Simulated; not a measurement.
# P10Ce2, PBE: a self-consistent calculation at fixed positions

Program: an electronic-structure code (development build), plane waves with its own PAW datasets. The cell matches entry 1533351 of the Crystallography Open Database, at 1.031 times its volume per atom.

## Input

Lengths are in Å, energies in eV and positions fractional. Keys for the starting density, mixing and convergence are left out.

```yaml
crystal:
  lattice:
    - [4.96456, 0.0, 0.0]
    - [0.0, 9.721013, 0.0]
    - [-1.376465, 0.0, 5.398897]
  atoms:
    - { symbol: P, position: [0.8804, 0.0901, 0.5395] }
    - { symbol: P, position: [0.1196, 0.5901, 0.4605] }
    - { symbol: P, position: [0.1196, 0.9099, 0.4605] }
    - { symbol: P, position: [0.8804, 0.4099, 0.5395] }
    - { symbol: Ce, position: [0.4673, 0.25, 0.13389] }
    - { symbol: Ce, position: [0.5327, 0.75, 0.86611] }
    - { symbol: P, position: [0.7918, 0.03809, 0.8947] }
    - { symbol: P, position: [0.2082, 0.53809, 0.1053] }
    - { symbol: P, position: [0.2082, 0.96191, 0.1053] }
    - { symbol: P, position: [0.7918, 0.46191, 0.8947] }
    - { symbol: P, position: [0.2113, 0.25, 0.5806] }
    - { symbol: P, position: [0.7887, 0.75, 0.4194] }
kpoints:
  mp_grid: { grid: [4, 2, 4], shift: [0.0, 0.5, 0.5] }
magnetization:
  spin_polarized: false
scf:
  occupations: { method: fermi_dirac }
  lower_state_search: "off"
hamiltonian:
  pseudopotentials: { kind: paw }
  xc: pbe
basis:
  ecutwfc: 420
```

## Result

- Free energy: -20714.3902 eV per cell, -1726.1992 eV per atom (its zero depends on the PAW datasets)
- Energy extrapolated to zero smearing: -20714.1114 eV per cell
- Valence electrons: 74
- k-points at the start of the run: 8
- Spin: not polarised

Electrons near each atom are the smooth valence density's integral over a sphere (radii in Å: P 1.39, Ce 1.40). The spheres may overlap, only waves up to 11 Å⁻¹ are summed, and the values aren't ionic charges.

| Atom | Electrons |
|---|---|
| P 1 | 4.82 |
| P 2 | 4.82 |
| P 3 | 4.82 |
| P 4 | 4.82 |
| Ce 5 | 9.25 |
| Ce 6 | 9.25 |
| P 7 | 4.66 |
| P 8 | 4.66 |
| P 9 | 4.66 |
| P 10 | 4.66 |
| P 11 | 4.65 |
| P 12 | 4.65 |

Long-wave Fourier components of the smooth valence density, as its integral over the cell times exp(-iG·r), in electrons:

| h k l | d, Å | Re | Im |
|---|---|---|---|
| 0 0 1 | 5.399 | 2.56 | 0.00 |
| 0 2 0 | 4.861 | -4.99 | 0.00 |
| 1 0 0 | 4.811 | -0.90 | 0.00 |
| 0 1 1 | 4.720 | -4.78 | 0.00 |
| 0 1 -1 | 4.720 | 4.78 | 0.00 |
| 1 1 0 | 4.312 | -1.61 | 0.00 |
| 1 -1 0 | 4.312 | 1.61 | 0.00 |
| 1 0 -1 | 4.135 | -7.76 | 0.00 |
| 1 1 -1 | 3.805 | -10.2 | 0.00 |
| 1 -1 -1 | 3.805 | 10.2 | 0.00 |
| 0 2 1 | 3.612 | -0.63 | 0.00 |
| 0 2 -1 | 3.612 | -0.63 | 0.00 |
| 1 2 0 | 3.419 | 14.6 | 0.00 |
| 1 -2 0 | 3.419 | 14.6 | 0.00 |

This state isn't known to be the ground state.
